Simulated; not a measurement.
# SnMn3, r2SCAN0: a self-consistent calculation at fixed positions

Program: an electronic-structure code (development build), plane waves with its own PAW datasets. The cell is a known structure type with other elements put in, then strained and with its atoms displaced. It was generated, and needn't be a real material.

## Input

Lengths are in Å, energies in eV and positions fractional. Keys for the starting density, mixing and convergence are left out.

```yaml
crystal:
  lattice:
    - [4.002507, -0.018189, -0.034033]
    - [-0.018189, 3.957535, -0.019381]
    - [-0.034033, -0.019381, 4.001486]
  atoms:
    - { symbol: Sn, position: [0.989218, 0.007135, 0.985352] }
    - { symbol: Mn, position: [0.025264, 0.516182, 0.488029], spin: 4.5 }
    - { symbol: Mn, position: [0.509982, 0.006284, 0.488772], spin: -4.5 }
    - { symbol: Mn, position: [0.51639, 0.495916, 0.006962], spin: 4.5 }
kpoints:
  mp_grid: { grid: [3, 3, 3], shift: [0, 0, 0] }
magnetization:
  spin_polarized: true
scf:
  occupations: { method: fermi_dirac }
hamiltonian:
  pseudopotentials: { kind: paw }
  xc: r2scan0
basis:
  ecutwfc: 500
```

## Result

The hybrid ran on the mesh above. Its free energy and density were then corrected to a 5×5×5 mesh, by adding the change that an r2SCAN run showed between the two meshes.

- Free energy: -17746.5744 eV per cell, -4436.6436 eV per atom (its zero depends on the PAW datasets)
- Valence electrons: 59
- k-points at the start of the run: 14
- Spin: collinear
- Total spin moment of the cell: about 4.1 μB

Electrons near each atom are the smooth valence density's integral over a sphere (radii in Å: Sn 1.40, Mn 1.40). The spheres may overlap, only waves up to 11 Å⁻¹ are summed, and the values aren't ionic charges. The spin moments are the program's own, from other spheres that don't overlap.

| Atom | Electrons | Spin moment, μB |
|---|---|---|
| Sn 1 | 12.66 | -0.03 |
| Mn 2 | 14.25 | 4.22 |
| Mn 3 | 14.28 | -4.25 |
| Mn 4 | 14.26 | 4.21 |

Long-wave Fourier components of the smooth valence density, as its integral over the cell times exp(-iG·r), in electrons:

| h k l | d, Å | Re | Im |
|---|---|---|---|
| 1 0 0 | 4.002 | -1.96 | 0.78 |
| 0 0 1 | 4.001 | -1.86 | -1.34 |
| 0 1 0 | 3.957 | -1.81 | -0.02 |
| 1 0 -1 | 2.854 | -1.95 | 1.40 |
| 0 1 -1 | 2.828 | -2.28 | -2.43 |
| 1 -1 0 | 2.827 | -2.26 | 0.38 |
| 1 0 1 | 2.806 | -2.14 | 3.60 |
| 1 1 0 | 2.801 | -1.79 | 2.97 |
| 0 1 1 | 2.800 | -2.16 | -0.03 |
| 1 1 -1 | 2.315 | 31.4 | -5.02 |
| 1 -1 -1 | 2.314 | 31.8 | -2.54 |
| 1 -1 1 | 2.303 | 31.5 | 0.35 |
| 1 1 1 | 2.274 | 31.2 | -2.15 |
| 2 0 0 | 2.001 | 27.0 | -4.13 |

This state isn't known to be the ground state.
